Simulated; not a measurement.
# Bi4K4Na4, a composed functional: a self-consistent calculation at fixed positions

Program: an electronic-structure code (development build), plane waves with its own PAW datasets. The cell is a known structure type with other elements put in, at an estimated volume, with no exact symmetry. It was generated, and needn't be a real material.

## Input

Lengths are in Å, energies in eV and positions fractional. Keys for the starting density, mixing and convergence are left out.

```yaml
crystal:
  lattice:
    - [8.26714289, -0.02423493, 0.02226632]
    - [-0.01460202, 5.03408863, -0.0229027]
    - [0.02421015, -0.04133092, 9.04770019]
  atoms:
    - { symbol: Bi, position: [0.315211, 0.282243, 0.881214] }
    - { symbol: Bi, position: [0.230648, 0.85387, 0.399814] }
    - { symbol: Bi, position: [0.766848, 0.247692, 0.632629] }
    - { symbol: Bi, position: [0.697984, 0.750483, 0.08522] }
    - { symbol: K, position: [0.024296, 0.222686, 0.179458] }
    - { symbol: K, position: [0.483802, 0.748138, 0.660679] }
    - { symbol: K, position: [0.513709, 0.229856, 0.319351] }
    - { symbol: K, position: [0.037629, 0.717893, 0.808217] }
    - { symbol: Na, position: [0.118651, 0.25419, 0.567645] }
    - { symbol: Na, position: [0.369081, 0.764585, 0.124269] }
    - { symbol: Na, position: [0.652267, 0.258089, 0.929366] }
    - { symbol: Na, position: [0.862008, 0.762295, 0.41739] }
kpoints:
  mp_grid: { grid: [2, 4, 2], shift: [0.5, 0.0, 0.5] }
magnetization:
  spin_polarized: false
scf:
  occupations: { method: fermi_dirac, width: 0.0236 }
  lower_state_search: "off"
hamiltonian:
  pseudopotentials: { kind: paw }
  xc: { exchange: r2scan, correlation: pbesol }
basis:
  ecutwfc: 500
```

## Result

- Free energy: -61850.4960 eV per cell, -5154.2080 eV per atom (its zero depends on the PAW datasets)
- Energy extrapolated to zero smearing: -61850.4854 eV per cell
- Valence electrons: 132
- k-points at the start of the run: 8
- Spin: not polarised

Electrons near each atom are the smooth valence density's integral over a sphere (radii in Å: Bi 1.40, K 1.40, Na 1.40). The spheres may overlap, only waves up to 11 Å⁻¹ are summed, and the values aren't ionic charges.

| Atom | Electrons |
|---|---|
| Bi 1 | 12.92 |
| Bi 2 | 13.06 |
| Bi 3 | 12.94 |
| Bi 4 | 12.96 |
| K 5 | 7.86 |
| K 6 | 7.89 |
| K 7 | 7.89 |
| K 8 | 7.87 |
| Na 9 | 8.41 |
| Na 10 | 8.43 |
| Na 11 | 8.47 |
| Na 12 | 8.28 |

Long-wave Fourier components of the smooth valence density, as its integral over the cell times exp(-iG·r), in electrons:

| h k l | d, Å | Re | Im |
|---|---|---|---|
| 0 0 1 | 9.047 | -1.25 | 1.16 |
| 1 0 0 | 8.267 | -5.99 | -1.39 |
| 1 0 1 | 6.119 | -17.3 | 5.06 |
| 1 0 -1 | 6.087 | -12.0 | 2.97 |
| 0 1 0 | 5.034 | 6.38 | -2.06 |
| 0 0 2 | 4.524 | 6.00 | -1.63 |
| 0 1 -1 | 4.416 | -26.0 | 8.94 |
| 0 1 1 | 4.382 | 10.7 | -9.88 |
| 1 -1 0 | 4.311 | -1.22 | -3.48 |
| 1 1 0 | 4.288 | 2.61 | -5.36 |
| 2 0 0 | 4.133 | -15.8 | -3.27 |
| 1 0 2 | 3.977 | 18.4 | 5.55 |
| 1 0 -2 | 3.959 | -18.5 | 3.88 |
| 1 -1 1 | 3.908 | 8.50 | -0.31 |

This state isn't known to be the ground state.
